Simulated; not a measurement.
# K2ScF6Na, r2SCAN: a self-consistent calculation at fixed positions

Program: an electronic-structure code (development build), plane waves with its own PAW datasets. The cell is a known structure type with other elements put in, at an estimated volume, with no exact symmetry. It was generated, and needn't be a real material.

## Input

Lengths are in Å, energies in eV and positions fractional. Keys for the starting density, mixing and convergence are left out.

```yaml
crystal:
  lattice:
    - [-0.00074861, 4.25731143, 4.26158761]
    - [4.2519429, -0.00290624, 4.26374525]
    - [4.24973316, 4.25726032, -0.0006965]
  atoms:
    - { symbol: K, position: [0.255341, 0.251994, 0.259028] }
    - { symbol: K, position: [0.761656, 0.74034, 0.761589] }
    - { symbol: Sc, position: [0.997496, 0.006676, 0.996247] }
    - { symbol: F, position: [0.749214, 0.232202, 0.236687] }
    - { symbol: F, position: [0.225544, 0.766342, 0.252331] }
    - { symbol: F, position: [0.234398, 0.777847, 0.761298] }
    - { symbol: F, position: [0.775955, 0.236898, 0.754975] }
    - { symbol: F, position: [0.246017, 0.235886, 0.755952] }
    - { symbol: F, position: [0.756466, 0.759547, 0.234862] }
    - { symbol: Na, position: [0.505961, 0.483492, 0.50833] }
kpoints:
  mp_grid: { grid: [4, 4, 4], shift: [0.0, 0.0, 0.0] }
magnetization:
  spin_polarized: false
scf:
  occupations: { method: tetrahedron }
  lower_state_search: "off"
hamiltonian:
  pseudopotentials: { kind: paw }
  xc: r2scan
basis:
  ecutwfc: 500
```

## Result

- Free energy: -11590.9721 eV per cell, -1159.0972 eV per atom (its zero depends on the PAW datasets)
- Valence electrons: 80
- k-points at the start of the run: 36
- Spin: not polarised

Electrons near each atom are the smooth valence density's integral over a sphere (radii in Å: K 1.40, Sc 1.40, F 0.96, Na 1.40). The spheres may overlap, only waves up to 11 Å⁻¹ are summed, and the values aren't ionic charges.

| Atom | Electrons |
|---|---|
| K 1 | 7.79 |
| K 2 | 7.79 |
| Sc 3 | 10.20 |
| F 4 | 6.76 |
| F 5 | 6.74 |
| F 6 | 6.76 |
| F 7 | 6.76 |
| F 8 | 6.75 |
| F 9 | 6.74 |
| Na 10 | 8.52 |

Long-wave Fourier components of the smooth valence density, as its integral over the cell times exp(-iG·r), in electrons:

| h k l | d, Å | Re | Im |
|---|---|---|---|
| 0 1 0 | 4.919 | 4.18 | -1.18 |
| 1 0 0 | 4.916 | 3.96 | 0.41 |
| 0 0 1 | 4.916 | 2.67 | 0.59 |
| 1 1 1 | 4.915 | 4.48 | -0.10 |
| 1 1 0 | 4.263 | 15.1 | 0.65 |
| 1 0 1 | 4.259 | 15.3 | 2.52 |
| 0 1 1 | 4.251 | 15.4 | 1.21 |
| 0 1 -1 | 3.014 | 11.9 | 1.13 |
| 2 1 1 | 3.012 | 12.0 | -0.55 |
| 1 2 1 | 3.011 | 12.5 | -1.24 |
| 1 -1 0 | 3.010 | 12.4 | -2.59 |
| 1 0 -1 | 3.010 | 11.9 | 0.27 |
| 1 1 2 | 3.008 | 12.2 | -0.68 |
| 1 2 0 | 2.571 | 0.61 | -1.52 |

This state isn't known to be the ground state.
